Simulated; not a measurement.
# Ca4Si4Mg3, r2SCAN: a self-consistent calculation at fixed positions

Program: an electronic-structure code (development build), plane waves with its own PAW datasets. The cell is a crystal's, with a point defect. It was generated, and needn't be a real material.

## Input

Lengths are in Å, energies in eV and positions fractional. Keys for the starting density, mixing and convergence are left out.

```yaml
crystal:
  lattice:
    - [7.632648, -0.042335, -0.064266]
    - [-0.02509, 4.564407, -0.052034]
    - [-0.071616, -0.097837, 8.435312]
  atoms:
    - { symbol: Ca, position: [0.01195, 0.245925, 0.686654] }
    - { symbol: Ca, position: [0.494126, 0.749596, 0.189926] }
    - { symbol: Ca, position: [0.524897, 0.246578, 0.815507] }
    - { symbol: Ca, position: [0.977615, 0.739464, 0.319497] }
    - { symbol: Si, position: [0.264797, 0.258157, 0.3748] }
    - { symbol: Si, position: [0.221507, 0.757421, 0.897978] }
    - { symbol: Si, position: [0.783213, 0.23486, 0.120377] }
    - { symbol: Si, position: [0.731036, 0.770687, 0.606156] }
    - { symbol: Mg, position: [0.345267, 0.749822, 0.567838] }
    - { symbol: Mg, position: [0.618197, 0.249521, 0.439849] }
    - { symbol: Mg, position: [0.856151, 0.743298, 0.937872] }
kpoints:
  mp_grid: { grid: [3, 4, 2], shift: [0.5, 0.5, 0.0] }
magnetization:
  spin_polarized: false
scf:
  occupations: { method: fermi_dirac }
  lower_state_search: "off"
hamiltonian:
  pseudopotentials: { kind: paw }
  xc: r2scan
basis:
  ecutwfc: 500
```

## Result

- Free energy: -15625.3267 eV per cell, -1420.4842 eV per atom (its zero depends on the PAW datasets)
- Energy extrapolated to zero smearing: -15625.2331 eV per cell
- Valence electrons: 86
- k-points at the start of the run: 12
- Spin: not polarised

Electrons near each atom are the smooth valence density's integral over a sphere (radii in Å: Ca 1.40, Si 1.40, Mg 1.40). The spheres may overlap, only waves up to 11 Å⁻¹ are summed, and the values aren't ionic charges.

| Atom | Electrons |
|---|---|
| Ca 1 | 8.35 |
| Ca 2 | 8.36 |
| Ca 3 | 8.35 |
| Ca 4 | 8.36 |
| Si 5 | 3.08 |
| Si 6 | 2.96 |
| Si 7 | 3.09 |
| Si 8 | 3.16 |
| Mg 9 | 8.88 |
| Mg 10 | 8.93 |
| Mg 11 | 8.89 |

Long-wave Fourier components of the smooth valence density, as its integral over the cell times exp(-iG·r), in electrons:

| h k l | d, Å | Re | Im |
|---|---|---|---|
| 0 0 1 | 8.433 | -8.84 | 3.37 |
| 1 0 0 | 7.631 | -5.71 | 7.46 |
| 1 0 -1 | 5.707 | 1.67 | 4.54 |
| 1 0 1 | 5.611 | 6.75 | 9.77 |
| 0 1 0 | 4.563 | 0.08 | 8.19 |
| 0 0 2 | 4.216 | -1.08 | 5.66 |
| 0 1 -1 | 4.053 | -10.5 | 6.20 |
| 0 1 1 | 3.975 | 10.3 | 7.68 |
| 1 -1 0 | 3.936 | -5.98 | -5.81 |
| 1 1 0 | 3.897 | 4.78 | 6.18 |
| 2 0 0 | 3.816 | 14.5 | 6.37 |
| 1 0 -2 | 3.718 | 4.40 | 0.42 |
| 1 0 2 | 3.664 | -10.7 | 5.90 |
| 1 -1 1 | 3.582 | 8.29 | -2.62 |

This state isn't known to be the ground state.
